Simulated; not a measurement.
# As, PBE: a self-consistent calculation at fixed positions

Program: an electronic-structure code (development build), plane waves with its own PAW datasets. The cell is a known structure type with other elements put in, then strained and with its atoms displaced. It was generated, and needn't be a real material.

## Input

Lengths are in Å, energies in eV and positions fractional. Keys for the starting density, mixing and convergence are left out.

```yaml
crystal:
  lattice:
    - [0.004564, 2.23147, 2.232753]
    - [2.238597, 0.00069, 2.236627]
    - [2.238236, 2.234983, 0.001051]
  atoms:
    - { symbol: As, position: [0.01075, 0.00276, 0.971607] }
kpoints:
  mp_grid: { grid: [7, 7, 7], shift: [0.5, 0.0, 0.0] }
magnetization:
  spin_polarized: false
scf:
  occupations: { method: fermi_dirac }
  lower_state_search: "off"
hamiltonian:
  pseudopotentials: { kind: paw }
  xc: pbe
basis:
  ecutwfc: 420
```

## Result

- Free energy: -4855.5015 eV per cell, -4855.5015 eV per atom (its zero depends on the PAW datasets)
- Energy extrapolated to zero smearing: -4855.4857 eV per cell
- Valence electrons: 15
- k-points at the start of the run: 172
- Spin: not polarised

Electrons near each atom are the smooth valence density's integral over a sphere (radii in Å: As 1.40). The spheres may overlap, only waves up to 11 Å⁻¹ are summed, and the values aren't ionic charges.

| Atom | Electrons |
|---|---|
| As 1 | 13.64 |

Long-wave Fourier components of the smooth valence density, as its integral over the cell times exp(-iG·r), in electrons:

| h k l | d, Å | Re | Im |
|---|---|---|---|
| 1 1 1 | 2.583 | 8.89 | 0.83 |
| 0 1 0 | 2.581 | 8.92 | -0.15 |
| 0 0 1 | 2.581 | 8.78 | 1.58 |
| 1 0 0 | 2.575 | 8.90 | -0.60 |
| 0 1 1 | 2.236 | 7.82 | 1.27 |
| 1 1 0 | 2.234 | 7.89 | -0.67 |
| 1 0 1 | 2.233 | 7.86 | 0.88 |
| 1 2 1 | 1.582 | 5.49 | 0.42 |
| 1 1 2 | 1.581 | 5.30 | 1.48 |
| 0 1 -1 | 1.580 | 5.39 | -1.07 |
| 1 0 -1 | 1.579 | 5.33 | -1.34 |
| 1 -1 0 | 1.579 | 5.49 | -0.28 |
| 2 1 1 | 1.578 | 5.49 | 0.14 |
| 1 2 2 | 1.349 | 4.24 | 1.10 |

This state isn't known to be the ground state.
